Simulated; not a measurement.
# FeO3Ba, RPBE with spin-orbit coupling: a self-consistent calculation at fixed positions

Program: an electronic-structure code (development build), plane waves with its own PAW datasets. The cell is strained, with displaced atoms. It was generated, and needn't be a real material.

## Input

Lengths are in Å, energies in eV and positions fractional. Keys for the starting density, mixing and convergence are left out.

```yaml
crystal:
  lattice:
    - [4.017171, 0.096411, -0.03006]
    - [0.096411, 4.115317, 0.118603]
    - [-0.03006, 0.118603, 3.971544]
  atoms:
    - { symbol: Fe, position: [0.496114, 0.506071, 0.496503], spin: 4, spin_axis: [0.99968, 0.02399, -0.00748] }
    - { symbol: O, position: [0.486502, 0.491636, 0.998137] }
    - { symbol: O, position: [0.013025, 0.490509, 0.493034] }
    - { symbol: O, position: [0.508474, 0.000462, 0.495956] }
    - { symbol: Ba, position: [0.990092, 0.020488, 0.002205] }
kpoints:
  mp_grid: { grid: [5, 5, 5], shift: [0.5, 0.5, 0.0] }
magnetization:
  noncollinear: true
  spin_orbit: true
scf:
  occupations: { method: gaussian, width: 0.0879 }
hamiltonian:
  pseudopotentials: { kind: paw_fr }
  xc: rpbe
basis:
  ecutwfc: 420
```

## Result

- Free energy: -12158.7169 eV per cell, -2431.7434 eV per atom (its zero depends on the PAW datasets)
- Energy extrapolated to zero smearing: -12158.7147 eV per cell
- Valence electrons: 44
- k-points at the start of the run: 125
- Spin: spinor wavefunctions
- Total spin moment of the cell: about (3.8, 0.1, 0.0) μB

Electrons near each atom are the smooth valence density's integral over a sphere (radii in Å: Fe 1.40, O 0.95, Ba 1.40). The spheres may overlap, only waves up to 11 Å⁻¹ are summed, and the values aren't ionic charges. The spin moments are the program's own, under a smooth weight round each atom that overlaps its neighbours', so an atom can show some of a neighbour's spin and they needn't add up to the total.

| Atom | Electrons | Spin moment (x, y, z), μB |
|---|---|---|
| Fe 1 | 15.88 | 3.01, 0.07, -0.02 |
| O 2 | 5.61 | 0.39, 0.01, 0.00 |
| O 3 | 5.62 | 0.40, 0.01, 0.00 |
| O 4 | 5.60 | 0.33, 0.01, 0.00 |
| Ba 5 | 7.44 | 0.01, 0.00, 0.00 |

Long-wave Fourier components of the smooth valence density, as the integral over the cell of the density times exp(-iG·r), in electrons:

| h k l | d, Å | Re | Im |
|---|---|---|---|
| 0 1 0 | 4.106 | -12.6 | -0.80 |
| 1 0 0 | 4.013 | -12.6 | -0.58 |
| 0 0 1 | 3.966 | -12.6 | -0.65 |
| 1 1 0 | 2.942 | 9.87 | 0.58 |
| 0 1 1 | 2.941 | 9.88 | -0.59 |
| 1 0 -1 | 2.845 | 9.64 | 0.16 |
| 1 -1 0 | 2.804 | 9.42 | 2.22 |
| 1 0 1 | 2.797 | 9.45 | 0.28 |
| 0 1 -1 | 2.772 | 9.32 | -0.97 |
| 1 1 1 | 2.397 | 3.50 | 0.28 |
| 1 -1 -1 | 2.348 | 3.21 | -0.90 |
| 1 1 -1 | 2.330 | 3.19 | 0.16 |
| 1 -1 1 | 2.235 | 2.76 | -0.79 |
| 0 2 0 | 2.053 | 18.9 | -0.25 |

This state isn't known to be the ground state.
